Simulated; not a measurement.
# OsCaBa2O6, LDA +U with spin-orbit coupling: a self-consistent calculation at fixed positions

Program: an electronic-structure code (development build), plane waves with its own PAW datasets. The cell is a known structure type with other elements put in, at an estimated volume. It was generated, and needn't be a real material.

## Input

Lengths are in Å, energies in eV and positions fractional. Keys for the starting density, mixing and convergence are left out.

```yaml
crystal:
  lattice:
    - [0.0, 4.22390296, 4.22390296]
    - [4.22390296, 0.0, 4.22390296]
    - [4.22390296, 4.22390296, 0.0]
  atoms:
    - { symbol: Os, position: [0.0, 0.0, 0.0] }
    - { symbol: Ca, position: [0.5, 0.5, 0.5] }
    - { symbol: Ba, position: [0.25, 0.25, 0.25] }
    - { symbol: Ba, position: [0.75, 0.75, 0.75] }
    - { symbol: O, position: [0.769892564, 0.230107436, 0.230107436] }
    - { symbol: O, position: [0.230107436, 0.769892564, 0.769892564] }
    - { symbol: O, position: [0.230107436, 0.769892564, 0.230107436] }
    - { symbol: O, position: [0.769892564, 0.230107436, 0.769892564] }
    - { symbol: O, position: [0.230107436, 0.230107436, 0.769892564] }
    - { symbol: O, position: [0.769892564, 0.769892564, 0.230107436] }
kpoints:
  mp_grid: { grid: [4, 4, 4], shift: [0.0, 0.0, 0.0] }
magnetization:
  noncollinear: true
  spin_orbit: true
scf:
  occupations: { method: fermi_dirac, width: 0.0171 }
hamiltonian:
  pseudopotentials: { kind: paw_fr }
  xc: lda
  hubbard:
    projectors: all-electron-ortho-atomic
    sites: [{ species: Os, l: d, u_eff: 1.03 }]
basis:
  ecutwfc: 420
```

## Result

- Free energy: -27826.8483 eV per cell, -2782.6848 eV per atom (its zero depends on the PAW datasets)
- Energy extrapolated to zero smearing: -27826.8445 eV per cell
- Valence electrons: 82
- k-points at the start of the run: 8
- Spin: spinor wavefunctions, with every site's spin moment under 0.01 μB

Electrons near each atom are the smooth valence density's integral over a sphere (radii in Å: Os 1.40, Ca 1.40, Ba 1.40, O 0.95). The spheres may overlap, only waves up to 11 Å⁻¹ are summed, and the values aren't ionic charges.

| Atom | Electrons |
|---|---|
| Os 1 | 15.64 |
| Ca 2 | 8.81 |
| Ba 3 | 7.32 |
| Ba 4 | 7.32 |
| O 5 | 5.64 |
| O 6 | 5.64 |
| O 7 | 5.64 |
| O 8 | 5.64 |
| O 9 | 5.64 |
| O 10 | 5.64 |

Eigenvalues of the Hubbard occupation matrices (spin and orbital together):

- Os 1 5d: 0.46 0.46 0.46 0.46 0.47 0.47 0.74 0.74 0.74 0.74

Long-wave Fourier components of the smooth valence density, as its integral over the cell times exp(-iG·r), in electrons:

| h k l | d, Å | Re | Im |
|---|---|---|---|
| 0 1 0 | 4.877 | 8.74 | 0.00 |
| 1 0 0 | 4.877 | 8.74 | 0.00 |
| 1 1 1 | 4.877 | 8.74 | 0.00 |
| 0 0 1 | 4.877 | 8.74 | 0.00 |
| 0 1 1 | 4.224 | 18.4 | 0.00 |
| 1 0 1 | 4.224 | 18.4 | 0.00 |
| 1 1 0 | 4.224 | 18.4 | 0.00 |
| 1 2 1 | 2.987 | 12.8 | 0.00 |
| 1 -1 0 | 2.987 | 12.8 | 0.00 |
| 2 1 1 | 2.987 | 12.8 | 0.00 |
| 0 1 -1 | 2.987 | 12.8 | 0.00 |
| 1 0 -1 | 2.987 | 12.8 | 0.00 |
| 1 1 2 | 2.987 | 12.8 | 0.00 |
| 0 2 1 | 2.547 | 1.54 | 0.00 |

A later search on this cell and these settings reached a state 4.0 meV per atom lower, so the state above isn't the ground state.
